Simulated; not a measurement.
# Sb3Br2Ni, a composed functional: a self-consistent calculation at fixed positions

Program: an electronic-structure code (development build), plane waves with its own PAW datasets. The cell is a known structure type with other elements put in, at an estimated volume. It was generated, and needn't be a real material.

## Input

Lengths are in Å, energies in eV and positions fractional. Keys for the starting density, mixing and convergence are left out.

```yaml
crystal:
  lattice:
    - [4.287702, 0.0, 0.0]
    - [0.0, 4.287702, 0.0]
    - [0.0, 0.0, 9.446211]
  atoms:
    - { symbol: Sb, position: [0.0, 0.5, 0.3835] }
    - { symbol: Sb, position: [0.5, 0.0, 0.6165] }
    - { symbol: Br, position: [0.0, 0.5, 0.7315] }
    - { symbol: Br, position: [0.5, 0.0, 0.2685] }
    - { symbol: Sb, position: [0.5, 0.5, 0.0] }
    - { symbol: Ni, position: [0.0, 0.0, 0.0] }
kpoints:
  mp_grid: { grid: [4, 4, 2], shift: [0.0, 0.0, 0.0] }
magnetization:
  spin_polarized: false
scf:
  occupations: { method: fermi_dirac }
  lower_state_search: "off"
hamiltonian:
  pseudopotentials: { kind: paw }
  xc:
    exchange: { pbe: { weight: 1.0, kappa: 1.04, mu: 0.1802 } }
    correlation: { pbe: { weight: 1.0, beta: 0.0743 } }
basis:
  ecutwfc: 420
```

## Result

- Free energy: -30692.9324 eV per cell, -5115.4887 eV per atom (its zero depends on the PAW datasets)
- Energy extrapolated to zero smearing: -30692.8060 eV per cell
- Valence electrons: 77
- k-points at the start of the run: 12
- Spin: not polarised

Electrons near each atom are the smooth valence density's integral over a sphere (radii in Å: Sb 1.40, Br 1.40, Ni 1.38). The spheres may overlap, only waves up to 11 Å⁻¹ are summed, and the values aren't ionic charges.

| Atom | Electrons |
|---|---|
| Sb 1 | 12.73 |
| Sb 2 | 12.73 |
| Br 3 | 5.96 |
| Br 4 | 5.96 |
| Sb 5 | 12.79 |
| Ni 6 | 16.97 |

Long-wave Fourier components of the smooth valence density, as its integral over the cell times exp(-iG·r), in electrons:

| h k l | d, Å | Re | Im |
|---|---|---|---|
| 0 0 1 | 9.446 | 9.13 | 0.00 |
| 0 0 2 | 4.723 | 20.7 | 0.00 |
| 0 1 0 | 4.288 | 4.37 | 0.00 |
| 1 0 0 | 4.288 | 4.37 | 0.00 |
| 0 1 1 | 3.904 | 4.49 | 5.94 |
| 0 1 -1 | 3.904 | 4.49 | -5.94 |
| 1 0 1 | 3.904 | 4.49 | -5.94 |
| 1 0 -1 | 3.904 | 4.49 | 5.94 |
| 0 1 2 | 3.175 | 4.72 | -16.7 |
| 0 1 -2 | 3.175 | 4.72 | 16.7 |
| 1 0 2 | 3.175 | 4.72 | 16.7 |
| 1 0 -2 | 3.175 | 4.72 | -16.7 |
| 0 0 3 | 3.149 | 35.8 | 0.00 |
| 1 1 0 | 3.032 | -1.02 | 0.00 |

This state isn't known to be the ground state.
